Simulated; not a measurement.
# SnO4, PBE: a self-consistent calculation at fixed positions

Program: an electronic-structure code (development build), plane waves with its own PAW datasets. The system is an isolated atom, molecule or cluster in a periodic box.

## Input

Lengths are in Å, energies in eV and positions fractional. Keys for the starting density, mixing and convergence are left out.

```yaml
crystal:
  lattice:
    - [14.949209, 0.0, 0.0]
    - [0.0, 14.949209, 0.0]
    - [0.0, 0.0, 14.949209]
  atoms:
    - { symbol: Sn, position: [0.5, 0.5, 0.5] }
    - { symbol: O, position: [0.44098422, 0.416856769, 0.582902962] }
    - { symbol: O, position: [0.625700023, 0.45008611, 0.521535451] }
    - { symbol: O, position: [0.505776954, 0.424570013, 0.392550034] }
    - { symbol: O, position: [0.398057024, 0.576668621, 0.468407096] }
kpoints:
  mp_grid: { grid: [1, 1, 1], shift: [0.0, 0.0, 0.0] }
magnetization:
  spin_polarized: false
scf:
  occupations: { method: cold, width: 0.0854 }
  lower_state_search: "off"
hamiltonian:
  pseudopotentials: { kind: paw }
  xc: pbe
basis:
  ecutwfc: 420
```

## Result

- Free energy: -8278.4514 eV per cell, -1655.6903 eV per atom (its zero depends on the PAW datasets)
- Energy extrapolated to zero smearing: -8278.4418 eV per cell
- Valence electrons: 38
- k-points at the start of the run: 1
- Spin: not polarised

Electrons near each atom are the smooth valence density's integral over a sphere (radii in Å: Sn 1.40, O 0.95). The spheres may overlap, only waves up to 11 Å⁻¹ are summed, and the values aren't ionic charges.

| Atom | Electrons |
|---|---|
| Sn 1 | 12.76 |
| O 2 | 5.33 |
| O 3 | 5.27 |
| O 4 | 5.32 |
| O 5 | 5.35 |

Long-wave Fourier components of the smooth valence density, as its integral over the cell times exp(-iG·r), in electrons:

| h k l | d, Å | Re | Im |
|---|---|---|---|
| 0 0 1 | 14.949 | -35.0 | -1.17 |
| 0 1 0 | 14.949 | -34.8 | -4.93 |
| 1 0 0 | 14.949 | -33.8 | -1.36 |
| 0 1 1 | 10.571 | 32.7 | 4.92 |
| 0 1 -1 | 10.571 | 31.5 | 2.84 |
| 1 0 1 | 10.571 | 31.0 | 2.43 |
| 1 0 -1 | 10.571 | 31.1 | -0.30 |
| 1 1 0 | 10.571 | 33.1 | 5.52 |
| 1 -1 0 | 10.571 | 29.0 | -3.79 |
| 1 1 1 | 8.631 | -30.8 | -6.23 |
| 1 1 -1 | 8.631 | -30.4 | -2.29 |
| 1 -1 1 | 8.631 | -26.1 | 2.57 |
| 1 -1 -1 | 8.631 | -26.9 | 3.49 |
| 0 0 2 | 7.475 | 27.2 | 1.37 |

This state isn't known to be the ground state.
